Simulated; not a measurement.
# Si2TmMn2, a composed functional: a self-consistent calculation at fixed positions

Program: an electronic-structure code (development build), plane waves with its own PAW datasets. The cell is a known structure type with other elements put in, at an estimated volume. It was generated, and needn't be a real material.

## Input

Lengths are in Å, energies in eV and positions fractional. Keys for the starting density, mixing and convergence are left out.

```yaml
crystal:
  lattice:
    - [0.0, 3.88174195, 0.0]
    - [3.88174195, 0.0, 0.0]
    - [1.94087048, 1.94087048, -5.07063391]
  atoms:
    - { symbol: Si, position: [0.3786, 0.3786, 0.2428] }
    - { symbol: Si, position: [0.6214, 0.6214, 0.7572] }
    - { symbol: Tm, position: [0.0, 0.0, 0.0] }
    - { symbol: Mn, position: [0.75, 0.25, 0.5] }
    - { symbol: Mn, position: [0.25, 0.75, 0.5] }
kpoints:
  mp_grid: { grid: [5, 5, 4], shift: [0.5, 0.5, 0.0] }
magnetization:
  spin_polarized: false
scf:
  occupations: { method: fermi_dirac }
hamiltonian:
  pseudopotentials: { kind: paw }
  xc: { exchange: r2scan, correlation: pbesol }
basis:
  ecutwfc: 500
```

## Result

- Free energy: -22032.8858 eV per cell, -4406.5772 eV per atom (its zero depends on the PAW datasets)
- Energy extrapolated to zero smearing: -22032.6590 eV per cell
- Valence electrons: 61
- k-points at the start of the run: 51 (the crystal's symmetry wasn't imposed)
- Spin: not polarised

Electrons near each atom are the smooth valence density's integral over a sphere (radii in Å: Si 1.40, Tm 1.40, Mn 1.40). The spheres may overlap, only waves up to 11 Å⁻¹ are summed, and the values aren't ionic charges.

| Atom | Electrons |
|---|---|
| Si 1 | 3.93 |
| Si 2 | 3.93 |
| Tm 3 | 20.89 |
| Mn 4 | 14.95 |
| Mn 5 | 14.95 |

Long-wave Fourier components of the smooth valence density, as its integral over the cell times exp(-iG·r), in electrons:

| h k l | d, Å | Re | Im |
|---|---|---|---|
| 0 0 1 | 5.071 | -6.34 | 0.00 |
| 0 1 0 | 3.625 | 14.9 | 0.00 |
| 1 0 0 | 3.625 | 14.9 | 0.00 |
| 0 1 1 | 3.625 | 14.9 | 0.00 |
| 1 0 1 | 3.625 | 14.9 | 0.00 |
| 1 -1 0 | 2.745 | -3.04 | 0.00 |
| 1 1 1 | 2.745 | -3.04 | 0.00 |
| 0 1 -1 | 2.549 | 15.1 | 0.00 |
| 1 0 -1 | 2.549 | 15.1 | 0.00 |
| 0 1 2 | 2.549 | 15.1 | 0.00 |
| 1 0 2 | 2.549 | 15.1 | 0.00 |
| 0 0 2 | 2.535 | 31.3 | 0.00 |
| 1 1 0 | 2.414 | 31.4 | 0.00 |
| 1 -1 1 | 2.414 | 31.4 | 0.00 |

This state isn't known to be the ground state.
